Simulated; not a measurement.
# Cr2O2Br2, a composed functional: a self-consistent calculation at fixed positions

Program: an electronic-structure code (development build), plane waves with its own PAW datasets. The cell is a known structure type with other elements put in, at an estimated volume. It was generated, and needn't be a real material.

## Input

Lengths are in Å, energies in eV and positions fractional. Keys for the starting density, mixing and convergence are left out.

```yaml
crystal:
  lattice:
    - [3.74860758, 0.0, 0.0]
    - [0.0, 3.73825218, 0.0]
    - [0.0, 0.0, 7.94249133]
  atoms:
    - { symbol: Cr, position: [0.0, 0.5, 0.07], spin: 3.0 }
    - { symbol: Cr, position: [0.5, 0.0, 0.93], spin: -3.0 }
    - { symbol: O, position: [0.0, 0.0, 0.94] }
    - { symbol: O, position: [0.5, 0.5, 0.06] }
    - { symbol: Br, position: [0.0, 0.0, 0.3] }
    - { symbol: Br, position: [0.5, 0.5, 0.7] }
kpoints:
  mp_grid: { grid: [3, 3, 1], shift: [0, 0, 0] }
magnetization:
  spin_polarized: true
scf:
  occupations: { method: fermi_dirac, width: 0.0143 }
hamiltonian:
  pseudopotentials: { kind: paw }
  xc:
    exchange: pbe
    correlation: pbe
    exx: { coeff: 0.467, omega: 0.254 }
basis:
  ecutwfc: 420
```

## Result

The hybrid ran on the mesh above. Its free energy and density were then corrected to a 5×5×3 mesh, by adding the change that a PBE run showed between the two meshes.

- Free energy: -13464.8305 eV per cell, -2244.1384 eV per atom (its zero depends on the PAW datasets)
- Valence electrons: 54
- k-points at the start of the run: 4
- Spin: collinear
- Total spin moment of the cell: about 0.0 μB

Electrons near each atom are the smooth valence density's integral over a sphere (radii in Å: Cr 1.40, O 0.95, Br 1.40). The spheres may overlap, only waves up to 11 Å⁻¹ are summed, and the values aren't ionic charges. The spin moments are the program's own, from other spheres that don't overlap.

| Atom | Electrons | Spin moment, μB |
|---|---|---|
| Cr 1 | 13.69 | 2.44 |
| Cr 2 | 13.69 | -2.44 |
| O 3 | 5.88 | -0.07 |
| O 4 | 5.88 | 0.07 |
| Br 5 | 6.12 | -0.08 |
| Br 6 | 6.12 | 0.08 |

Long-wave Fourier components of the smooth valence density, as its integral over the cell times exp(-iG·r), in electrons:

| h k l | d, Å | Re | Im |
|---|---|---|---|
| 0 0 1 | 7.942 | 30.2 | 0.00 |
| 0 0 2 | 3.971 | 14.1 | 0.00 |
| 1 0 1 | 3.390 | 0.00 | -11.4 |
| 1 0 -1 | 3.390 | 0.00 | 11.4 |
| 0 1 1 | 3.382 | 0.00 | 5.29 |
| 0 1 -1 | 3.382 | 0.00 | -5.29 |
| 1 0 2 | 2.726 | 0.00 | -4.97 |
| 1 0 -2 | 2.726 | 0.00 | 4.97 |
| 0 1 2 | 2.722 | 0.00 | 21.8 |
| 0 1 -2 | 2.722 | 0.00 | -21.8 |
| 0 0 3 | 2.647 | 11.1 | 0.00 |
| 1 1 0 | 2.647 | -4.18 | 0.00 |
| 1 -1 0 | 2.647 | -4.18 | 0.00 |
| 1 1 1 | 2.511 | -8.39 | 0.00 |

This state isn't known to be the ground state.
